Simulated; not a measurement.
# Cl6N3B3, a composed functional: a self-consistent calculation at fixed positions

Program: an electronic-structure code (development build), plane waves with its own PAW datasets. The cell is disordered. It was generated, and needn't be a real material.

## Input

Lengths are in Å, energies in eV and positions fractional. Keys for the starting density, mixing and convergence are left out.

```yaml
crystal:
  lattice:
    - [6.34492, -0.275678, 0.211984]
    - [-0.932565, 6.955139, -0.007026]
    - [0.980434, -0.400512, 5.649256]
  atoms:
    - { symbol: Cl, position: [0.351792, 0.882887, 0.352792] }
    - { symbol: Cl, position: [0.923042, 0.21431, 0.613436] }
    - { symbol: Cl, position: [0.686562, 0.765057, 0.960423] }
    - { symbol: "N", position: [0.722322, 0.866781, 0.508271] }
    - { symbol: "N", position: [0.62886, 0.123396, 0.064675] }
    - { symbol: "N", position: [0.977588, 0.602609, 0.63334] }
    - { symbol: Cl, position: [0.154111, 0.059404, 0.931863] }
    - { symbol: Cl, position: [0.528434, 0.36712, 0.820815] }
    - { symbol: Cl, position: [0.066648, 0.653623, 0.077922] }
    - { symbol: B, position: [0.372085, 0.65081, 0.677988] }
    - { symbol: B, position: [0.35183, 0.267693, 0.408766] }
    - { symbol: B, position: [0.694327, 0.515544, 0.371301] }
kpoints:
  mp_grid: { grid: [3, 3, 3], shift: [0.5, 0.0, 0.5] }
magnetization:
  spin_polarized: false
scf:
  occupations: { method: fermi_dirac }
  lower_state_search: "off"
hamiltonian:
  pseudopotentials: { kind: paw }
  xc:
    exchange: { pbe: { weight: 1.0, kappa: 0.649, mu: 0.2642 } }
    correlation: lda
basis:
  ecutwfc: 420
```

## Result

- Free energy: -8259.4980 eV per cell, -688.2915 eV per atom (its zero depends on the PAW datasets)
- Energy extrapolated to zero smearing: -8259.2377 eV per cell
- Valence electrons: 66
- k-points at the start of the run: 14
- Spin: not polarised

Electrons near each atom are the smooth valence density's integral over a sphere (radii in Å: Cl 1.28, N 1.02, B 1.15). The spheres may overlap, only waves up to 11 Å⁻¹ are summed, and the values aren't ionic charges.

| Atom | Electrons |
|---|---|
| Cl 1 | 5.97 |
| Cl 2 | 5.92 |
| Cl 3 | 5.94 |
| N 4 | 4.10 |
| N 5 | 4.07 |
| N 6 | 4.10 |
| Cl 7 | 5.98 |
| Cl 8 | 6.01 |
| Cl 9 | 5.99 |
| B 10 | 1.87 |
| B 11 | 1.85 |
| B 12 | 1.88 |

Long-wave Fourier components of the smooth valence density, as its integral over the cell times exp(-iG·r), in electrons:

| h k l | d, Å | Re | Im |
|---|---|---|---|
| 0 1 0 | 6.896 | 3.24 | 5.19 |
| 1 0 0 | 6.137 | -0.70 | 4.14 |
| 0 0 1 | 5.615 | 2.95 | 6.36 |
| 1 -1 0 | 5.001 | -1.51 | -4.06 |
| 1 0 1 | 4.611 | -5.28 | 2.11 |
| 0 1 -1 | 4.485 | -3.78 | 5.19 |
| 1 1 0 | 4.257 | -2.76 | 0.17 |
| 0 1 1 | 4.234 | 6.94 | -4.41 |
| 1 -1 1 | 4.173 | 1.39 | 0.67 |
| 1 0 -1 | 3.793 | 1.79 | -4.25 |
| 1 1 1 | 3.565 | 0.76 | 8.40 |
| 0 2 0 | 3.448 | -5.73 | -4.16 |
| 1 -1 -1 | 3.410 | 3.79 | -12.8 |
| 1 1 -1 | 3.243 | 0.55 | 1.93 |

This state isn't known to be the ground state.
